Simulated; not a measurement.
# O4Pb2Pd2, PBEsol: a self-consistent calculation at fixed positions

Program: an electronic-structure code (development build), plane waves with its own PAW datasets. The cell is a known structure type with other elements put in, at an estimated volume. It was generated, and needn't be a real material.

## Input

Lengths are in Å, energies in eV and positions fractional. Keys for the starting density, mixing and convergence are left out.

```yaml
crystal:
  lattice:
    - [3.185218, 0.0, 0.0]
    - [-1.592609, 2.758484, 0.0]
    - [0.0, 0.0, 13.068323]
  atoms:
    - { symbol: O, position: [0.3333, 0.6667, 0.0792] }
    - { symbol: O, position: [0.6666, 0.3333, 0.5792] }
    - { symbol: O, position: [0.3333, 0.6667, 0.4208] }
    - { symbol: O, position: [0.6667, 0.3334, 0.9208] }
    - { symbol: Pb, position: [0.0, 0.0, 0.0] }
    - { symbol: Pb, position: [0.0, 0.0, 0.5] }
    - { symbol: Pd, position: [0.3333, 0.6667, 0.25], spin: 1, spin_axis: [0.44721, 0.0, 0.89443] }
    - { symbol: Pd, position: [0.6666, 0.3333, 0.75], spin: 1, spin_axis: [0.44721, 0.0, -0.89443] }
kpoints:
  mp_grid: { grid: [6, 6, 2], shift: [0.0, 0.0, 0.0] }
magnetization:
  noncollinear: true
  spin_orbit: false
scf:
  occupations: { method: gaussian, width: 0.0667 }
hamiltonian:
  pseudopotentials: { kind: paw }
  xc: pbesol
basis:
  ecutwfc: 420
```

## Result

- Free energy: -39557.4651 eV per cell, -4944.6831 eV per atom (its zero depends on the PAW datasets)
- Energy extrapolated to zero smearing: -39557.4594 eV per cell
- Valence electrons: 88
- k-points at the start of the run: 40
- Spin: spinor wavefunctions
- Total spin moment of the cell: about (0.0, 0.0, 0.0) μB

Electrons near each atom are the smooth valence density's integral over a sphere (radii in Å: O 0.95, Pb 1.40, Pd 1.40). The spheres may overlap, only waves up to 11 Å⁻¹ are summed, and the values aren't ionic charges. The spin moments are the program's own, under a smooth weight round each atom that overlaps its neighbours', so an atom can show some of a neighbour's spin and they needn't add up to the total.

| Atom | Electrons | Spin moment (x, y, z), μB |
|---|---|---|
| O 1 | 5.72 | 0.00, 0.00, 0.03 |
| O 2 | 5.72 | 0.00, 0.00, -0.03 |
| O 3 | 5.72 | 0.00, 0.00, 0.03 |
| O 4 | 5.72 | 0.00, 0.00, -0.03 |
| Pb 5 | 12.58 | 0.00, 0.00, 0.00 |
| Pb 6 | 12.58 | 0.00, 0.00, 0.00 |
| Pd 7 | 17.00 | 0.01, 0.00, 0.33 |
| Pd 8 | 17.00 | 0.01, 0.00, -0.33 |

Long-wave Fourier components of the smooth valence density, as the integral over the cell of the density times exp(-iG·r), in electrons:

| h k l | d, Å | Re | Im |
|---|---|---|---|
| 0 0 2 | 6.534 | 3.27 | 0.00 |
| 0 0 4 | 3.267 | 33.7 | 0.00 |
| 0 1 0 | 2.759 | -5.55 | 0.00 |
| 1 0 0 | 2.759 | -5.56 | 0.00 |
| 1 -1 0 | 2.759 | -5.56 | -0.01 |
| 0 1 1 | 2.699 | 25.1 | 0.00 |
| 0 1 -1 | 2.699 | -25.1 | 0.00 |
| 1 0 1 | 2.699 | -25.1 | -0.01 |
| 1 0 -1 | 2.699 | 25.1 | 0.01 |
| 1 -1 1 | 2.699 | 25.1 | 0.01 |
| 1 -1 -1 | 2.699 | -25.1 | -0.01 |
| 0 1 2 | 2.541 | 18.1 | 0.00 |
| 0 1 -2 | 2.541 | 18.1 | 0.00 |
| 1 0 2 | 2.541 | 18.1 | 0.00 |

This state isn't known to be the ground state.
